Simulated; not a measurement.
# As4BrO6Rb, PBE: a self-consistent calculation at fixed positions

Program: an electronic-structure code (development build), plane waves with its own PAW datasets. The cell is a known structure type with other elements put in, at an estimated volume, with no exact symmetry. It was generated, and needn't be a real material.

## Input

Lengths are in Å, energies in eV and positions fractional. Keys for the starting density, mixing and convergence are left out.

```yaml
crystal:
  lattice:
    - [2.79754222, 4.6891608, 0.09362844]
    - [-2.80494432, 4.69343475, 0.08076501]
    - [0.02193658, 0.17170132, 9.40372196]
  atoms:
    - { symbol: As, position: [0.359661, 0.339457, 0.204229] }
    - { symbol: As, position: [0.685612, 0.667218, 0.20574] }
    - { symbol: As, position: [0.324768, 0.331656, 0.803542] }
    - { symbol: As, position: [0.662631, 0.662283, 0.780633] }
    - { symbol: Br, position: [0.975549, 0.006343, 0.989455] }
    - { symbol: O, position: [0.512158, 0.475882, 0.296606] }
    - { symbol: O, position: [0.482956, 0.031421, 0.316186] }
    - { symbol: O, position: [0.009659, 0.498733, 0.329509] }
    - { symbol: O, position: [0.989866, 0.519723, 0.67614] }
    - { symbol: O, position: [0.502059, 0.004851, 0.68899] }
    - { symbol: O, position: [0.508853, 0.503386, 0.683782] }
    - { symbol: Rb, position: [0.997712, 0.015025, 0.497286] }
kpoints:
  mp_grid: { grid: [4, 4, 2], shift: [0.0, 0.5, 0.0] }
magnetization:
  spin_polarized: false
scf:
  occupations: { method: methfessel_paxton, width: 0.0314 }
hamiltonian:
  pseudopotentials: { kind: paw }
  xc: pbe
basis:
  ecutwfc: 420
```

## Result

- Free energy: -28878.9728 eV per cell, -2406.5811 eV per atom (its zero depends on the PAW datasets)
- Energy extrapolated to zero smearing: -28878.9728 eV per cell
- Valence electrons: 112
- k-points at the start of the run: 16
- Spin: not polarised

Electrons near each atom are the smooth valence density's integral over a sphere (radii in Å: As 1.40, Br 1.40, O 0.95, Rb 1.40). The spheres may overlap, only waves up to 11 Å⁻¹ are summed, and the values aren't ionic charges.

| Atom | Electrons |
|---|---|
| As 1 | 15.22 |
| As 2 | 14.11 |
| As 3 | 14.03 |
| As 4 | 15.02 |
| Br 5 | 6.01 |
| O 6 | 5.87 |
| O 7 | 5.65 |
| O 8 | 5.56 |
| O 9 | 5.63 |
| O 10 | 5.67 |
| O 11 | 5.71 |
| Rb 12 | 7.44 |

Long-wave Fourier components of the smooth valence density, as its integral over the cell times exp(-iG·r), in electrons:

| h k l | d, Å | Re | Im |
|---|---|---|---|
| 0 0 1 | 9.399 | -0.46 | 0.31 |
| 0 1 0 | 4.813 | -24.6 | -2.07 |
| 1 0 0 | 4.806 | -24.0 | 2.44 |
| 0 0 2 | 4.699 | -51.6 | -0.56 |
| 1 1 0 | 4.689 | -23.1 | 2.51 |
| 1 0 1 | 4.319 | -4.39 | 0.43 |
| 0 1 1 | 4.310 | -5.70 | -0.09 |
| 1 1 1 | 4.259 | 1.43 | 1.11 |
| 0 1 -1 | 4.258 | -1.18 | -1.25 |
| 1 0 -1 | 4.240 | -5.49 | -1.46 |
| 1 1 -1 | 4.135 | -5.89 | 3.37 |
| 1 0 2 | 3.399 | 38.5 | 0.29 |
| 0 1 2 | 3.388 | 36.3 | 0.88 |
| 1 1 2 | 3.382 | 28.8 | -1.10 |

This state isn't known to be the ground state.
